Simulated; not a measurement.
# N7Zn2Ag4Ge2, a composed functional: a self-consistent calculation at fixed positions

Program: an electronic-structure code (development build), plane waves with its own PAW datasets. The cell is a crystal's, with a point defect. It was generated, and needn't be a real material.

## Input

Lengths are in Å, energies in eV and positions fractional. Keys for the starting density, mixing and convergence are left out.

```yaml
crystal:
  lattice:
    - [7.340418, 0.078001, -0.192708]
    - [0.061401, 5.739645, -0.017927]
    - [-0.124417, -0.017319, 5.64616]
  atoms:
    - { symbol: "N", position: [0.272749, 0.759723, 0.339232] }
    - { symbol: Zn, position: [0.01045, 0.185593, 0.011932] }
    - { symbol: Zn, position: [0.512887, 0.804457, 0.498389] }
    - { symbol: "N", position: [0.734204, 0.638558, 0.436583] }
    - { symbol: "N", position: [0.235357, 0.346775, 0.9328] }
    - { symbol: "N", position: [0.532492, 0.117522, 0.385686] }
    - { symbol: "N", position: [0.035456, 0.897728, 0.894332] }
    - { symbol: Ag, position: [0.755702, 0.690742, 0.00195] }
    - { symbol: Ag, position: [0.25364, 0.297892, 0.495446] }
    - { symbol: Ge, position: [0.262217, 0.686306, 0.995806] }
    - { symbol: Ge, position: [0.75917, 0.313044, 0.502998] }
    - { symbol: "N", position: [0.924401, 0.163833, 0.335817] }
    - { symbol: "N", position: [0.433652, 0.831014, 0.834563] }
    - { symbol: Ag, position: [0.498505, 0.203232, 0.017321] }
    - { symbol: Ag, position: [0.000692, 0.80026, 0.509467] }
kpoints:
  mp_grid: { grid: [3, 3, 3], shift: [0.5, 0.0, 0.0] }
magnetization:
  spin_polarized: false
scf:
  occupations: { method: gaussian, width: 0.0348 }
  lower_state_search: "off"
hamiltonian:
  pseudopotentials: { kind: paw }
  xc: { exchange: { b88: 0.32, rpbe: 0.68 }, correlation: pbe }
total_charge: 1
basis:
  ecutwfc: 420
```

## Result

- Free energy: -48353.1288 eV per cell, -3223.5419 eV per atom (its zero depends on the PAW datasets)
- Energy extrapolated to zero smearing: -48353.1243 eV per cell
- Valence electrons: 162
- k-points at the start of the run: 14
- Spin: not polarised

Electrons near each atom are the smooth valence density's integral over a sphere (radii in Å: N 1.02, Zn 1.40, Ag 1.40, Ge 1.40). The spheres may overlap, only waves up to 11 Å⁻¹ are summed, and the values aren't ionic charges.

| Atom | Electrons |
|---|---|
| N 1 | 4.58 |
| Zn 2 | 11.87 |
| Zn 3 | 12.00 |
| N 4 | 4.70 |
| N 5 | 4.64 |
| N 6 | 4.61 |
| N 7 | 4.68 |
| Ag 8 | 17.73 |
| Ag 9 | 17.73 |
| Ge 10 | 13.53 |
| Ge 11 | 13.43 |
| N 12 | 4.75 |
| N 13 | 4.69 |
| Ag 14 | 17.97 |
| Ag 15 | 17.93 |

Long-wave Fourier components of the smooth valence density, as its integral over the cell times exp(-iG·r), in electrons:

| h k l | d, Å | Re | Im |
|---|---|---|---|
| 1 0 0 | 7.333 | -0.86 | -4.62 |
| 0 1 0 | 5.739 | 3.58 | 3.82 |
| 0 0 1 | 5.641 | -2.47 | -5.77 |
| 1 0 -1 | 4.579 | -12.3 | -3.39 |
| 1 1 0 | 4.566 | -6.89 | 6.51 |
| 1 -1 0 | 4.474 | 9.27 | -9.59 |
| 1 0 1 | 4.370 | -4.24 | -0.52 |
| 0 1 -1 | 4.034 | 6.27 | 2.54 |
| 0 1 1 | 4.012 | -7.06 | 1.14 |
| 2 0 0 | 3.667 | -2.08 | 4.39 |
| 1 1 -1 | 3.610 | -1.45 | 2.68 |
| 1 -1 -1 | 3.549 | 2.47 | -3.02 |
| 1 1 1 | 3.491 | -1.09 | -0.29 |
| 1 -1 1 | 3.463 | 3.05 | 3.86 |

This state isn't known to be the ground state.
